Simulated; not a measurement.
# Dy4N4, PBE: a self-consistent calculation at fixed positions

Program: an electronic-structure code (development build), plane waves with its own PAW datasets. The cell is strained, with displaced atoms. It was generated, and needn't be a real material.

## Input

Lengths are in Å, energies in eV and positions fractional. Keys for the starting density, mixing and convergence are left out.

```yaml
crystal:
  lattice:
    - [-4.822013, 0.004947, 0.050165]
    - [-0.050165, 0.002608, 4.831839]
    - [-2.441036, 4.897089, 2.443611]
  atoms:
    - { symbol: Dy, position: [0.943387, 0.979389, 0.003947] }
    - { symbol: Dy, position: [0.509335, 0.488808, 0.012662] }
    - { symbol: Dy, position: [0.186325, 0.741635, 0.490753] }
    - { symbol: Dy, position: [0.683925, 0.275286, 0.486927] }
    - { symbol: "N", position: [0.170011, 0.273718, 0.521195] }
    - { symbol: "N", position: [0.786119, 0.753381, 0.449579] }
    - { symbol: "N", position: [0.017285, 0.540972, 0.940451] }
    - { symbol: "N", position: [0.480772, 0.996362, 0.050761] }
kpoints:
  mp_grid: { grid: [4, 4, 4], shift: [0.5, 0.5, 0.0] }
magnetization:
  spin_polarized: true
scf:
  occupations: { method: fermi_dirac, width: 0.0682 }
hamiltonian:
  pseudopotentials: { kind: paw }
  xc: pbe
basis:
  ecutwfc: 420
```

## Result

- Free energy: -43967.1396 eV per cell, -5495.8924 eV per atom (its zero depends on the PAW datasets)
- Energy extrapolated to zero smearing: -43966.9989 eV per cell
- Valence electrons: 100
- k-points at the start of the run: 32
- Spin: collinear
- Total spin moment of the cell: about 9.4 μB

Electrons near each atom are the smooth valence density's integral over a sphere (radii in Å: Dy 1.40, N 1.02). The spheres may overlap, only waves up to 11 Å⁻¹ are summed, and the values aren't ionic charges. The spin moments are the program's own, from other spheres that don't overlap.

| Atom | Electrons | Spin moment, μB |
|---|---|---|
| Dy 1 | 18.20 | 4.82 |
| Dy 2 | 18.01 | 4.71 |
| Dy 3 | 18.38 | -4.87 |
| Dy 4 | 17.97 | 4.68 |
| N 5 | 4.87 | -0.01 |
| N 6 | 4.96 | -0.01 |
| N 7 | 4.87 | -0.01 |
| N 8 | 4.92 | -0.01 |

Long-wave Fourier components of the smooth valence density, as its integral over the cell times exp(-iG·r), in electrons:

| h k l | d, Å | Re | Im |
|---|---|---|---|
| 0 0 1 | 4.893 | -0.25 | -4.58 |
| 0 1 1 | 4.334 | 5.18 | 0.04 |
| 0 1 0 | 4.330 | -3.79 | 2.37 |
| 1 0 1 | 4.328 | -1.41 | 9.25 |
| 1 0 0 | 4.321 | 1.98 | 5.64 |
| 1 1 1 | 3.449 | 1.02 | -4.34 |
| 1 -1 0 | 3.378 | 1.75 | -10.2 |
| 1 1 2 | 2.822 | 31.5 | 13.5 |
| 1 1 0 | 2.816 | 32.3 | 14.4 |
| 1 -1 1 | 2.781 | 31.4 | 8.94 |
| 1 -1 -1 | 2.779 | 33.9 | 10.1 |
| 0 1 2 | 2.705 | -5.25 | -1.95 |
| 1 0 2 | 2.704 | -1.73 | 9.04 |
| 0 1 -1 | 2.702 | 2.09 | 2.92 |

This state isn't known to be the ground state. An open f shell has many self-consistent states, and a run often ends in a higher one.
